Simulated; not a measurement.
# Sr2I4P4, r2SCAN: a self-consistent calculation at fixed positions

Program: an electronic-structure code (development build), plane waves with its own PAW datasets. The cell is a slab in vacuum. It was generated, and needn't be a real material.

## Input

Lengths are in Å, energies in eV and positions fractional. Keys for the starting density, mixing and convergence are left out.

```yaml
crystal:
  lattice:
    - [4.813801, 0.0, 0.0]
    - [2.403728, 4.196876, 0.0]
    - [0.0, 0.0, 28.338838]
  atoms:
    - { symbol: Sr, position: [0.961894, 0.993885, 0.142074] }
    - { symbol: Sr, position: [0.996375, 0.034945, 0.428595] }
    - { symbol: I, position: [0.316062, 0.343953, 0.030408] }
    - { symbol: I, position: [0.360813, 0.264611, 0.3209] }
    - { symbol: I, position: [0.688915, 0.559368, 0.244241] }
    - { symbol: I, position: [0.653542, 0.636719, 0.52127] }
    - { symbol: P, position: [0.344313, 0.34361, 0.203689] }
    - { symbol: P, position: [0.348768, 0.275558, 0.483097] }
    - { symbol: P, position: [0.699442, 0.663095, 0.046726] }
    - { symbol: P, position: [0.66304, 0.66247, 0.34455] }
kpoints:
  mp_grid: { grid: [4, 4, 1], shift: [0.5, 0.5, 0.0] }
magnetization:
  spin_polarized: false
scf:
  occupations: { method: fermi_dirac }
  lower_state_search: "off"
hamiltonian:
  pseudopotentials: { kind: paw }
  xc: r2scan
basis:
  ecutwfc: 500
```

## Result

- Free energy: -40256.1914 eV per cell, -4025.6191 eV per atom (its zero depends on the PAW datasets)
- Energy extrapolated to zero smearing: -40256.0572 eV per cell
- Valence electrons: 108
- k-points at the start of the run: 8
- Spin: not polarised

Electrons near each atom are the smooth valence density's integral over a sphere (radii in Å: Sr 1.40, I 1.40, P 1.39). The spheres may overlap, only waves up to 11 Å⁻¹ are summed, and the values aren't ionic charges.

| Atom | Electrons |
|---|---|
| Sr 1 | 7.91 |
| Sr 2 | 7.96 |
| I 3 | 14.99 |
| I 4 | 15.03 |
| I 5 | 15.01 |
| I 6 | 14.95 |
| P 7 | 4.24 |
| P 8 | 4.16 |
| P 9 | 4.11 |
| P 10 | 4.17 |

Long-wave Fourier components of the smooth valence density, as its integral over the cell times exp(-iG·r), in electrons:

| h k l | d, Å | Re | Im |
|---|---|---|---|
| 0 0 1 | 28.339 | -11.1 | -55.8 |
| 0 0 2 | 14.169 | 11.2 | -0.55 |
| 0 0 3 | 9.446 | 2.01 | 1.60 |
| 0 0 4 | 7.085 | 30.8 | -20.5 |
| 0 0 5 | 5.668 | -8.61 | -9.16 |
| 0 0 6 | 4.723 | 17.3 | -16.2 |
| 0 1 0 | 4.197 | -21.2 | -10.5 |
| 1 0 0 | 4.177 | -18.9 | 2.90 |
| 1 1 0 | 4.175 | -13.3 | -4.65 |
| 0 1 1 | 4.152 | -11.2 | -0.57 |
| 0 1 -1 | 4.152 | 9.34 | -18.4 |
| 1 0 1 | 4.133 | 5.69 | -5.12 |
| 1 0 -1 | 4.133 | 3.97 | -21.1 |
| 1 1 1 | 4.130 | -0.64 | 22.9 |

This state isn't known to be the ground state.
